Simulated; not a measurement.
# KMgBr3, r2SCAN: a self-consistent calculation at fixed positions

Program: an electronic-structure code (development build), plane waves with its own PAW datasets. The cell is a known structure type with other elements put in, then strained and with its atoms displaced. It was generated, and needn't be a real material.

## Input

Lengths are in Å, energies in eV and positions fractional. Keys for the starting density, mixing and convergence are left out.

```yaml
crystal:
  lattice:
    - [4.851091, 0.022791, -0.001678]
    - [0.022791, 4.786329, 0.018218]
    - [-0.001678, 0.018218, 4.787071]
  atoms:
    - { symbol: K, position: [0.508485, 0.523451, 0.494242] }
    - { symbol: Mg, position: [0.008572, 0.004609, 0.981059] }
    - { symbol: Br, position: [0.492865, 0.988093, 0.99269] }
    - { symbol: Br, position: [0.981993, 0.503602, 0.993021] }
    - { symbol: Br, position: [0.995775, 0.99699, 0.483404] }
kpoints:
  mp_grid: { grid: [4, 4, 4], shift: [0.0, 0.5, 0.5] }
magnetization:
  spin_polarized: false
scf:
  occupations: { method: fermi_dirac }
  lower_state_search: "off"
hamiltonian:
  pseudopotentials: { kind: paw }
  xc: r2scan
basis:
  ecutwfc: 500
```

## Result

- Free energy: -11854.8315 eV per cell, -2370.9663 eV per atom (its zero depends on the PAW datasets)
- Energy extrapolated to zero smearing: -11854.8315 eV per cell
- Valence electrons: 40
- k-points at the start of the run: 32
- Spin: not polarised

Electrons near each atom are the smooth valence density's integral over a sphere (radii in Å: K 1.40, Mg 1.40, Br 1.40). The spheres may overlap, only waves up to 11 Å⁻¹ are summed, and the values aren't ionic charges.

| Atom | Electrons |
|---|---|
| K 1 | 7.83 |
| Mg 2 | 9.62 |
| Br 3 | 6.33 |
| Br 4 | 6.34 |
| Br 5 | 6.34 |

Long-wave Fourier components of the smooth valence density, as its integral over the cell times exp(-iG·r), in electrons:

| h k l | d, Å | Re | Im |
|---|---|---|---|
| 1 0 0 | 4.851 | 6.54 | 0.39 |
| 0 0 1 | 4.787 | 6.50 | 0.68 |
| 0 1 0 | 4.786 | 6.59 | 1.35 |
| 1 1 0 | 3.423 | 9.31 | -2.36 |
| 1 0 -1 | 3.409 | 9.27 | -1.28 |
| 1 0 1 | 3.406 | 9.38 | 0.13 |
| 0 1 1 | 3.397 | 9.33 | -0.04 |
| 1 -1 0 | 3.391 | 9.40 | -0.02 |
| 0 1 -1 | 3.372 | 9.22 | -1.48 |
| 1 1 1 | 2.791 | -5.30 | -0.13 |
| 1 1 -1 | 2.778 | -5.35 | -0.44 |
| 1 -1 -1 | 2.775 | -5.37 | -1.06 |
| 1 -1 1 | 2.759 | -5.17 | -0.73 |
| 2 0 0 | 2.425 | 15.6 | -0.47 |

This state isn't known to be the ground state.
